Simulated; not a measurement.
# As4PtYb, HSE06: a self-consistent calculation at fixed positions

Program: an electronic-structure code (development build), plane waves with its own PAW datasets. The cell is a known structure type with other elements put in, at an estimated volume. It was generated, and needn't be a real material.

## Input

Lengths are in Å, energies in eV and positions fractional. Keys for the starting density, mixing and convergence are left out.

```yaml
crystal:
  lattice:
    - [0.0, 3.792442, 3.792442]
    - [3.792442, 0.0, 3.792442]
    - [3.792442, 3.792442, 0.0]
  atoms:
    - { symbol: As, position: [0.37413, 0.37413, 0.37413] }
    - { symbol: As, position: [0.87761, 0.37413, 0.37413] }
    - { symbol: As, position: [0.37413, 0.37413, 0.87761] }
    - { symbol: As, position: [0.37413, 0.87761, 0.37413] }
    - { symbol: Pt, position: [0.0, 0.0, 0.0] }
    - { symbol: Yb, position: [0.75, 0.75, 0.75] }
kpoints:
  mp_grid: { grid: [3, 3, 3], shift: [0, 0, 0] }
magnetization:
  spin_polarized: false
scf:
  occupations: { method: fermi_dirac }
hamiltonian:
  pseudopotentials: { kind: paw }
  xc: hse06
basis:
  ecutwfc: 420
```

## Result

The hybrid ran on the mesh above. Its free energy and density were then corrected to a 4×4×4 mesh, by adding the change that a PBE run showed between the two meshes.

- Free energy: -45747.4175 eV per cell, -7624.5696 eV per atom (its zero depends on the PAW datasets)
- Valence electrons: 102
- k-points at the start of the run: 4
- Spin: not polarised

Electrons near each atom are the smooth valence density's integral over a sphere (radii in Å: As 1.40, Pt 1.40, Yb 1.40). The spheres may overlap, only waves up to 11 Å⁻¹ are summed, and the values aren't ionic charges.

| Atom | Electrons |
|---|---|
| As 1 | 14.13 |
| As 2 | 14.13 |
| As 3 | 14.13 |
| As 4 | 14.13 |
| Pt 5 | 16.87 |
| Yb 6 | 22.15 |

Long-wave Fourier components of the smooth valence density, as its integral over the cell times exp(-iG·r), in electrons:

| h k l | d, Å | Re | Im |
|---|---|---|---|
| 0 0 1 | 4.379 | -2.73 | 2.18 |
| 0 1 0 | 4.379 | -2.73 | 2.18 |
| 1 0 0 | 4.379 | -2.73 | 2.18 |
| 1 1 1 | 4.379 | -2.73 | -2.18 |
| 0 1 1 | 3.792 | -5.97 | 0.00 |
| 1 0 1 | 3.792 | -5.97 | 0.00 |
| 1 1 0 | 3.792 | -5.97 | 0.00 |
| 0 1 -1 | 2.682 | 25.1 | 0.00 |
| 1 0 -1 | 2.682 | 25.1 | 0.00 |
| 1 1 2 | 2.682 | 25.1 | 0.00 |
| 1 -1 0 | 2.682 | 25.1 | 0.00 |
| 1 2 1 | 2.682 | 25.1 | 0.00 |
| 2 1 1 | 2.682 | 25.1 | 0.00 |
| 0 1 2 | 2.287 | 19.5 | -25.0 |

This state isn't known to be the ground state.
